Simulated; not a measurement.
# PdLi2O2, a composed functional: a self-consistent calculation at fixed positions

Program: an electronic-structure code (development build), plane waves with its own PAW datasets. The cell is strained, with displaced atoms. It was generated, and needn't be a real material.

## Input

Lengths are in Å, energies in eV and positions fractional. Keys for the starting density, mixing and convergence are left out.

```yaml
crystal:
  lattice:
    - [0.093371, 3.058269, -0.048477]
    - [3.572775, 0.117381, -0.03188]
    - [1.87294, 1.664036, -4.745454]
  atoms:
    - { symbol: Pd, position: [0.945363, 0.975775, 0.018393] }
    - { symbol: Li, position: [0.287683, 0.25963, 0.464385] }
    - { symbol: Li, position: [0.736148, 0.737343, 0.50014] }
    - { symbol: O, position: [0.67032, 0.154929, 0.71409] }
    - { symbol: O, position: [0.321689, 0.884209, 0.31761] }
kpoints:
  mp_grid: { grid: [4, 3, 2], shift: [0, 0, 0] }
magnetization:
  spin_polarized: false
scf:
  occupations: { method: fermi_dirac, width: 0.0136 }
hamiltonian:
  pseudopotentials: { kind: paw }
  xc: { preset: r2scan0, exx: 0.129 }
basis:
  ecutwfc: 500
```

## Result

The hybrid ran on the mesh above. Its free energy and density were then corrected to a 6×5×4 mesh, by adding the change that an r2SCAN run showed between the two meshes.

- Free energy: -8533.4147 eV per cell, -1706.6829 eV per atom (its zero depends on the PAW datasets)
- Valence electrons: 36
- k-points at the start of the run: 14
- Spin: not polarised

Electrons near each atom are the smooth valence density's integral over a sphere (radii in Å: Pd 1.40, Li 1.40, O 0.95). The spheres may overlap, only waves up to 11 Å⁻¹ are summed, and the values aren't ionic charges.

| Atom | Electrons |
|---|---|
| Pd 1 | 17.46 |
| Li 2 | 4.24 |
| Li 3 | 4.68 |
| O 4 | 5.72 |
| O 5 | 5.79 |

Long-wave Fourier components of the smooth valence density, as the integral over the cell of the density times exp(-iG·r), in electrons:

| h k l | d, Å | Re | Im |
|---|---|---|---|
| 0 0 1 | 4.703 | 6.62 | -1.87 |
| 0 1 1 | 3.353 | 16.9 | -0.68 |
| 0 1 0 | 3.318 | 18.2 | 1.13 |
| 1 0 1 | 2.930 | 5.11 | 3.05 |
| 1 0 0 | 2.877 | 6.02 | 3.73 |
| 1 1 1 | 2.395 | 4.65 | 5.14 |
| 0 1 2 | 2.374 | 2.75 | 1.71 |
| 0 0 2 | 2.352 | 6.51 | -0.27 |
| 0 1 -1 | 2.337 | 2.50 | 2.54 |
| 1 -1 0 | 2.250 | 5.05 | 0.37 |
| 1 0 2 | 2.222 | 15.2 | -0.13 |
| 1 1 2 | 2.165 | 6.73 | 1.12 |
| 1 0 -1 | 2.154 | 15.0 | 4.42 |
| 1 1 0 | 2.104 | 6.41 | 3.75 |

This state isn't known to be the ground state.
